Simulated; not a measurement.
# Sb2NdNi2, PBE: a self-consistent calculation at fixed positions

Program: an electronic-structure code (development build), plane waves with its own PAW datasets. The cell matches entry 1538980 of the Crystallography Open Database, at 1.004 times its volume per atom.

## Input

Lengths are in Å, energies in eV and positions fractional. Keys for the starting density, mixing and convergence are left out.

```yaml
crystal:
  lattice:
    - [0.0, 4.300994, 0.0]
    - [4.300994, 0.0, 0.0]
    - [2.150497, 2.150497, -4.959411]
  atoms:
    - { symbol: Sb, position: [0.375, 0.375, 0.25] }
    - { symbol: Sb, position: [0.625, 0.625, 0.75] }
    - { symbol: Nd, position: [0.0, 0.0, 0.0] }
    - { symbol: Ni, position: [0.75, 0.25, 0.5] }
    - { symbol: Ni, position: [0.25, 0.75, 0.5] }
kpoints:
  mp_grid: { grid: [5, 5, 4], shift: [0.5, 0.5, 0.5] }
magnetization:
  spin_polarized: false
scf:
  occupations: { method: fermi_dirac }
  lower_state_search: "off"
hamiltonian:
  pseudopotentials: { kind: paw }
  xc: pbe
basis:
  ecutwfc: 420
```

## Result

- Free energy: -31979.9131 eV per cell, -6395.9826 eV per atom (its zero depends on the PAW datasets)
- Energy extrapolated to zero smearing: -31979.5970 eV per cell
- Valence electrons: 80
- k-points at the start of the run: 30
- Spin: not polarised

Electrons near each atom are the smooth valence density's integral over a sphere (radii in Å: Sb 1.40, Nd 1.40, Ni 1.38). The spheres may overlap, only waves up to 11 Å⁻¹ are summed, and the values aren't ionic charges.

| Atom | Electrons |
|---|---|
| Sb 1 | 13.61 |
| Sb 2 | 13.61 |
| Nd 3 | 11.60 |
| Ni 4 | 17.89 |
| Ni 5 | 17.89 |

Long-wave Fourier components of the smooth valence density, as its integral over the cell times exp(-iG·r), in electrons:

| h k l | d, Å | Re | Im |
|---|---|---|---|
| 0 0 1 | 4.959 | -22.0 | 0.00 |
| 0 1 0 | 3.946 | -6.50 | 0.00 |
| 0 1 1 | 3.946 | -6.50 | 0.00 |
| 1 0 0 | 3.946 | -6.50 | 0.00 |
| 1 0 1 | 3.946 | -6.50 | 0.00 |
| 1 1 1 | 3.041 | -2.97 | 0.00 |
| 1 -1 0 | 3.041 | -2.97 | 0.00 |
| 0 1 2 | 2.621 | 16.5 | 0.00 |
| 0 1 -1 | 2.621 | 16.5 | 0.00 |
| 1 0 2 | 2.621 | 16.5 | 0.00 |
| 1 0 -1 | 2.621 | 16.5 | 0.00 |
| 1 1 0 | 2.593 | 30.5 | 0.00 |
| 1 1 2 | 2.593 | 30.5 | 0.00 |
| 1 -1 1 | 2.593 | 30.5 | 0.00 |

This state isn't known to be the ground state.
